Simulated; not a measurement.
# Ho4Cu4As8, PBE: a self-consistent calculation at fixed positions

Program: an electronic-structure code (development build), plane waves with its own PAW datasets. The cell is a slab in vacuum. It was generated, and needn't be a real material.

## Input

Lengths are in Å, energies in eV and positions fractional. Keys for the starting density, mixing and convergence are left out.

```yaml
crystal:
  lattice:
    - [3.774647, 0.0, 0.0]
    - [0.008492, 3.771785, 0.0]
    - [0.0, 0.0, 29.654213]
  atoms:
    - { symbol: Ho, position: [0.266501, 0.277062, 0.039866] }
    - { symbol: Ho, position: [0.203711, 0.286835, 0.35184] }
    - { symbol: Ho, position: [0.804089, 0.730567, 0.204854] }
    - { symbol: Ho, position: [0.755052, 0.725625, 0.530843] }
    - { symbol: Cu, position: [0.753185, 0.300815, 0.126745] }
    - { symbol: Cu, position: [0.672106, 0.24007, 0.440779] }
    - { symbol: Cu, position: [0.23408, 0.738591, 0.121624] }
    - { symbol: Cu, position: [0.237841, 0.74068, 0.448927] }
    - { symbol: As, position: [0.786103, 0.229196, 0.285561] }
    - { symbol: As, position: [0.714627, 0.243439, 0.610957] }
    - { symbol: As, position: [0.243045, 0.700312, 0.284475] }
    - { symbol: As, position: [0.258209, 0.661637, 0.604876] }
    - { symbol: As, position: [0.814716, 0.81528, 0.068918] }
    - { symbol: As, position: [0.689, 0.712253, 0.394553] }
    - { symbol: As, position: [0.250767, 0.243635, 0.176768] }
    - { symbol: As, position: [0.289953, 0.279732, 0.496656] }
kpoints:
  mp_grid: { grid: [5, 5, 1], shift: [0.5, 0.0, 0.0] }
magnetization:
  spin_polarized: false
scf:
  occupations: { method: fermi_dirac }
  lower_state_search: "off"
hamiltonian:
  pseudopotentials: { kind: paw }
  xc: pbe
basis:
  ecutwfc: 420
```

## Result

- Free energy: -110624.4304 eV per cell, -6914.0269 eV per atom (its zero depends on the PAW datasets)
- Energy extrapolated to zero smearing: -110623.1383 eV per cell
- Valence electrons: 280
- k-points at the start of the run: 13
- Spin: not polarised

Electrons near each atom are the smooth valence density's integral over a sphere (radii in Å: Ho 1.40, Cu 1.40, As 1.40). The spheres may overlap, only waves up to 11 Å⁻¹ are summed, and the values aren't ionic charges.

| Atom | Electrons |
|---|---|
| Ho 1 | 19.13 |
| Ho 2 | 19.28 |
| Ho 3 | 19.18 |
| Ho 4 | 19.14 |
| Cu 5 | 18.90 |
| Cu 6 | 19.08 |
| Cu 7 | 18.95 |
| Cu 8 | 18.99 |
| As 9 | 14.31 |
| As 10 | 14.08 |
| As 11 | 14.31 |
| As 12 | 14.12 |
| As 13 | 14.52 |
| As 14 | 14.44 |
| As 15 | 14.49 |
| As 16 | 14.56 |

Long-wave Fourier components of the smooth valence density, as the integral over the cell of the density times exp(-iG·r), in electrons:

| h k l | d, Å | Re | Im |
|---|---|---|---|
| 0 0 1 | 29.654 | -51.9 | -117 |
| 0 0 2 | 14.827 | 41.5 | -46.8 |
| 0 0 3 | 9.885 | -31.1 | -31.5 |
| 0 0 4 | 7.414 | -25.2 | -13.8 |
| 0 0 5 | 5.931 | -1.11 | -17.0 |
| 0 0 6 | 4.942 | -10.2 | 26.8 |
| 0 0 7 | 4.236 | 10.1 | -34.1 |
| 1 0 0 | 3.775 | 1.57 | -3.81 |
| 0 1 0 | 3.772 | -24.0 | -2.06 |
| 1 0 1 | 3.744 | 11.8 | -18.9 |
| 1 0 -1 | 3.744 | 20.3 | 3.48 |
| 0 1 1 | 3.742 | 7.56 | -0.40 |
| 0 1 -1 | 3.742 | 13.5 | -14.8 |
| 0 0 8 | 3.707 | -0.57 | -6.21 |

This state isn't known to be the ground state. Spin polarisation was switched off, and a magnetic state may lie much lower.
